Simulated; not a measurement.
# As2Pt2La2, r2SCAN: a self-consistent calculation at fixed positions

Program: an electronic-structure code (development build), plane waves with its own PAW datasets. The cell is a known structure type with other elements put in, then strained and with its atoms displaced. It was generated, and needn't be a real material.

## Input

Lengths are in Å, energies in eV and positions fractional. Keys for the starting density, mixing and convergence are left out.

```yaml
crystal:
  lattice:
    - [0.011582, 4.219386, -0.088366]
    - [4.222923, 0.011582, -0.116143]
    - [2.324602, 2.273242, -7.33487]
  atoms:
    - { symbol: As, position: [0.011969, 0.990736, 0.005098] }
    - { symbol: As, position: [0.793106, 0.248561, 0.504434] }
    - { symbol: Pt, position: [0.150108, 0.183939, 0.674997] }
    - { symbol: Pt, position: [0.94274, 0.43248, 0.153954] }
    - { symbol: La, position: [0.575862, 0.570078, 0.833152] }
    - { symbol: La, position: [0.300603, 0.840088, 0.344843] }
kpoints:
  mp_grid: { grid: [5, 5, 3], shift: [0.5, 0.0, 0.5] }
magnetization:
  spin_polarized: false
scf:
  occupations: { method: fermi_dirac }
  lower_state_search: "off"
hamiltonian:
  pseudopotentials: { kind: paw }
  xc: r2scan
basis:
  ecutwfc: 500
```

## Result

- Free energy: -47339.8759 eV per cell, -7889.9793 eV per atom (its zero depends on the PAW datasets)
- Energy extrapolated to zero smearing: -47339.8326 eV per cell
- Valence electrons: 88
- k-points at the start of the run: 38
- Spin: not polarised

Electrons near each atom are the smooth valence density's integral over a sphere (radii in Å: As 1.40, Pt 1.40, La 1.40). The spheres may overlap, only waves up to 11 Å⁻¹ are summed, and the values aren't ionic charges.

| Atom | Electrons |
|---|---|
| As 1 | 14.72 |
| As 2 | 14.59 |
| Pt 3 | 17.36 |
| Pt 4 | 17.35 |
| La 5 | 8.24 |
| La 6 | 8.23 |

Long-wave Fourier components of the smooth valence density, as the integral over the cell of the density times exp(-iG·r), in electrons:

| h k l | d, Å | Re | Im |
|---|---|---|---|
| 0 0 1 | 7.219 | 1.31 | 1.41 |
| 0 1 1 | 4.111 | 6.53 | 20.8 |
| 1 0 1 | 4.095 | 16.8 | -6.84 |
| 1 0 0 | 4.002 | 28.3 | 1.42 |
| 0 1 0 | 3.989 | 2.86 | -21.4 |
| 0 0 2 | 3.610 | 5.98 | -14.0 |
| 0 1 2 | 3.264 | -6.13 | -0.16 |
| 1 0 2 | 3.240 | 6.87 | -7.31 |
| 1 0 -1 | 3.107 | 3.27 | 4.06 |
| 0 1 -1 | 3.088 | -7.88 | 4.84 |
| 1 1 1 | 2.987 | 0.53 | 3.90 |
| 1 -1 0 | 2.977 | 0.18 | 3.36 |
| 1 1 2 | 2.831 | 13.6 | 21.5 |
| 1 -1 -1 | 2.761 | 14.0 | -26.2 |

This state isn't known to be the ground state.
